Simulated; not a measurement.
# Ga2DyCo2, a composed functional: a self-consistent calculation at fixed positions

Program: an electronic-structure code (development build), plane waves with its own PAW datasets. The cell is a known structure type with other elements put in, at an estimated volume. It was generated, and needn't be a real material.

## Input

Lengths are in Å, energies in eV and positions fractional. Keys for the starting density, mixing and convergence are left out.

```yaml
crystal:
  lattice:
    - [0.0, 4.031899, 0.0]
    - [4.031899, 0.0, 0.0]
    - [2.015949, 2.015949, -5.504409]
  atoms:
    - { symbol: Ga, position: [0.375, 0.375, 0.25] }
    - { symbol: Ga, position: [0.625, 0.625, 0.75] }
    - { symbol: Dy, position: [0.0, 0.0, 0.0] }
    - { symbol: Co, position: [0.75, 0.25, 0.5] }
    - { symbol: Co, position: [0.25, 0.75, 0.5] }
kpoints:
  mp_grid: { grid: [5, 5, 3], shift: [0.5, 0.5, 0.0] }
magnetization:
  spin_polarized: false
scf:
  occupations: { method: fermi_dirac, width: 0.077 }
  lower_state_search: "off"
hamiltonian:
  pseudopotentials: { kind: paw }
  xc: { exchange: { pbe: 0.46, rpbe: 0.54 }, correlation: pbe }
basis:
  ecutwfc: 420
```

## Result

- Free energy: -28438.8805 eV per cell, -5687.7761 eV per atom (its zero depends on the PAW datasets)
- Energy extrapolated to zero smearing: -28438.5465 eV per cell
- Valence electrons: 80
- k-points at the start of the run: 24
- Spin: not polarised

Electrons near each atom are the smooth valence density's integral over a sphere (radii in Å: Ga 1.40, Dy 1.40, Co 1.39). The spheres may overlap, only waves up to 11 Å⁻¹ are summed, and the values aren't ionic charges.

| Atom | Electrons |
|---|---|
| Ga 1 | 12.25 |
| Ga 2 | 12.25 |
| Dy 3 | 17.81 |
| Co 4 | 16.52 |
| Co 5 | 16.52 |

Long-wave Fourier components of the smooth valence density, as its integral over the cell times exp(-iG·r), in electrons:

| h k l | d, Å | Re | Im |
|---|---|---|---|
| 0 0 1 | 5.504 | -14.0 | 0.00 |
| 0 1 0 | 3.786 | 0.20 | 0.00 |
| 0 1 1 | 3.786 | 0.20 | 0.00 |
| 1 0 0 | 3.786 | 0.20 | 0.00 |
| 1 0 1 | 3.786 | 0.20 | 0.00 |
| 1 -1 0 | 2.851 | 5.33 | 0.00 |
| 1 1 1 | 2.851 | 5.33 | 0.00 |
| 0 0 2 | 2.752 | 18.5 | 0.00 |
| 0 1 2 | 2.714 | 23.8 | 0.00 |
| 0 1 -1 | 2.714 | 23.8 | 0.00 |
| 1 0 2 | 2.714 | 23.8 | 0.00 |
| 1 0 -1 | 2.714 | 23.8 | 0.00 |
| 1 1 0 | 2.532 | 33.9 | 0.00 |
| 1 -1 1 | 2.532 | 33.9 | 0.00 |

This state isn't known to be the ground state.
